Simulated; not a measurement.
# BaLa2NiO5, r2SCAN: a self-consistent calculation at fixed positions

Program: an electronic-structure code (development build), plane waves with its own PAW datasets. The cell is a known structure type with other elements put in, then strained and with its atoms displaced. It was generated, and needn't be a real material.

## Input

Lengths are in Å, energies in eV and positions fractional. Keys for the starting density, mixing and convergence are left out.

```yaml
crystal:
  lattice:
    - [-0.07114, 5.985517, 0.029807]
    - [3.873268, -0.046443, -0.020449]
    - [1.931846, 2.940245, -5.719375]
  atoms:
    - { symbol: Ba, position: [0.504502, 0.971893, 0.994862] }
    - { symbol: La, position: [0.208178, 0.185154, 0.599079] }
    - { symbol: La, position: [0.808128, 0.781641, 0.402092] }
    - { symbol: Ni, position: [0.99213, 0.50465, 0.011755] }
    - { symbol: O, position: [0.38587, 0.646517, 0.694478] }
    - { symbol: O, position: [0.900738, 0.623319, 0.713543] }
    - { symbol: O, position: [0.616521, 0.338619, 0.311605] }
    - { symbol: O, position: [0.09014, 0.343819, 0.297939] }
    - { symbol: O, position: [0.010602, 0.010049, 0.992042] }
kpoints:
  mp_grid: { grid: [4, 5, 3], shift: [0.0, 0.5, 0.5] }
magnetization:
  spin_polarized: false
scf:
  occupations: { method: methfessel_paxton, width: 0.0631 }
  lower_state_search: "off"
hamiltonian:
  pseudopotentials: { kind: paw }
  xc: r2scan
basis:
  ecutwfc: 500
```

## Result

- Free energy: -27193.6528 eV per cell, -3021.5170 eV per atom (its zero depends on the PAW datasets)
- Energy extrapolated to zero smearing: -27193.6521 eV per cell
- Valence electrons: 80
- k-points at the start of the run: 31
- Spin: not polarised

Electrons near each atom are the smooth valence density's integral over a sphere (radii in Å: Ba 1.40, La 1.40, Ni 1.38, O 0.95). The spheres may overlap, only waves up to 11 Å⁻¹ are summed, and the values aren't ionic charges.

| Atom | Electrons |
|---|---|
| Ba 1 | 7.32 |
| La 2 | 8.46 |
| La 3 | 8.43 |
| Ni 4 | 17.83 |
| O 5 | 5.69 |
| O 6 | 5.68 |
| O 7 | 5.71 |
| O 8 | 5.70 |
| O 9 | 5.81 |

Long-wave Fourier components of the smooth valence density, as its integral over the cell times exp(-iG·r), in electrons:

| h k l | d, Å | Re | Im |
|---|---|---|---|
| 0 0 1 | 5.724 | 8.96 | -0.45 |
| 1 0 0 | 5.325 | 20.7 | 0.71 |
| 1 0 1 | 5.282 | 21.2 | -0.97 |
| 0 1 1 | 3.680 | -13.3 | 2.22 |
| 0 1 0 | 3.656 | -14.1 | 0.33 |
| 1 -1 0 | 3.287 | -5.77 | -1.65 |
| 1 0 -1 | 3.232 | 7.06 | 1.93 |
| 1 1 1 | 3.216 | -5.06 | 0.11 |
| 1 0 2 | 3.203 | 4.45 | -0.81 |
| 2 0 1 | 2.992 | 11.5 | -0.88 |
| 1 -1 -1 | 2.868 | -17.5 | -0.59 |
| 0 0 2 | 2.862 | 8.89 | -0.54 |
| 1 -1 1 | 2.833 | -17.0 | 1.23 |
| 1 1 2 | 2.808 | -16.8 | 1.14 |

This state isn't known to be the ground state.
